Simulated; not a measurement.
# Cl6Sc2, PBEsol: a self-consistent calculation at fixed positions

Program: an electronic-structure code (development build), plane waves with its own PAW datasets. The cell is strained, with displaced atoms. It was generated, and needn't be a real material.

## Input

Lengths are in Å, energies in eV and positions fractional. Keys for the starting density, mixing and convergence are left out.

```yaml
crystal:
  lattice:
    - [3.162585, 5.483451, 0.025133]
    - [-3.189894, 5.499217, 0.041731]
    - [-0.006305, -3.625051, 5.914983]
  atoms:
    - { symbol: Cl, position: [0.062658, 0.420943, 0.229289] }
    - { symbol: Cl, position: [0.739814, 0.085515, 0.246487] }
    - { symbol: Cl, position: [0.433471, 0.744048, 0.271511] }
    - { symbol: Cl, position: [0.923908, 0.6069, 0.774427] }
    - { symbol: Cl, position: [0.238137, 0.925731, 0.749512] }
    - { symbol: Cl, position: [0.599451, 0.204405, 0.732766] }
    - { symbol: Sc, position: [0.355381, 0.330701, 0.998469] }
    - { symbol: Sc, position: [0.637754, 0.69445, 0.990507] }
kpoints:
  mp_grid: { grid: [4, 4, 3], shift: [0.0, 0.0, 0.5] }
magnetization:
  spin_polarized: false
scf:
  occupations: { method: fermi_dirac }
  lower_state_search: "off"
hamiltonian:
  pseudopotentials: { kind: paw }
  xc: pbesol
basis:
  ecutwfc: 420
```

## Result

- Free energy: -10603.5793 eV per cell, -1325.4474 eV per atom (its zero depends on the PAW datasets)
- Energy extrapolated to zero smearing: -10603.5793 eV per cell
- Valence electrons: 64
- k-points at the start of the run: 26
- Spin: not polarised

Electrons near each atom are the smooth valence density's integral over a sphere (radii in Å: Cl 1.28, Sc 1.40). The spheres may overlap, only waves up to 11 Å⁻¹ are summed, and the values aren't ionic charges.

| Atom | Electrons |
|---|---|
| Cl 1 | 6.17 |
| Cl 2 | 6.20 |
| Cl 3 | 6.16 |
| Cl 4 | 6.18 |
| Cl 5 | 6.19 |
| Cl 6 | 6.15 |
| Sc 7 | 9.40 |
| Sc 8 | 9.39 |

Long-wave Fourier components of the smooth valence density, as the integral over the cell of the density times exp(-iG·r), in electrons:

| h k l | d, Å | Re | Im |
|---|---|---|---|
| 0 0 1 | 5.937 | 18.4 | 0.59 |
| 0 1 0 | 5.280 | -5.28 | 1.22 |
| 1 0 0 | 5.246 | -10.3 | 1.19 |
| 1 1 -1 | 5.229 | -7.87 | 1.22 |
| 1 1 0 | 4.699 | -8.56 | 1.33 |
| 1 0 -1 | 4.668 | -8.38 | -0.67 |
| 0 1 -1 | 4.664 | -7.05 | -1.74 |
| 0 1 1 | 3.481 | -7.33 | 2.16 |
| 1 0 1 | 3.460 | -6.24 | 0.48 |
| 1 1 -2 | 3.438 | -7.48 | 0.25 |
| 1 2 -1 | 3.179 | 1.86 | -2.39 |
| 1 -1 0 | 3.176 | 0.55 | 1.49 |
| 2 1 -1 | 3.165 | 2.00 | -1.16 |
| 1 1 1 | 3.005 | -7.76 | 0.20 |

This state isn't known to be the ground state.
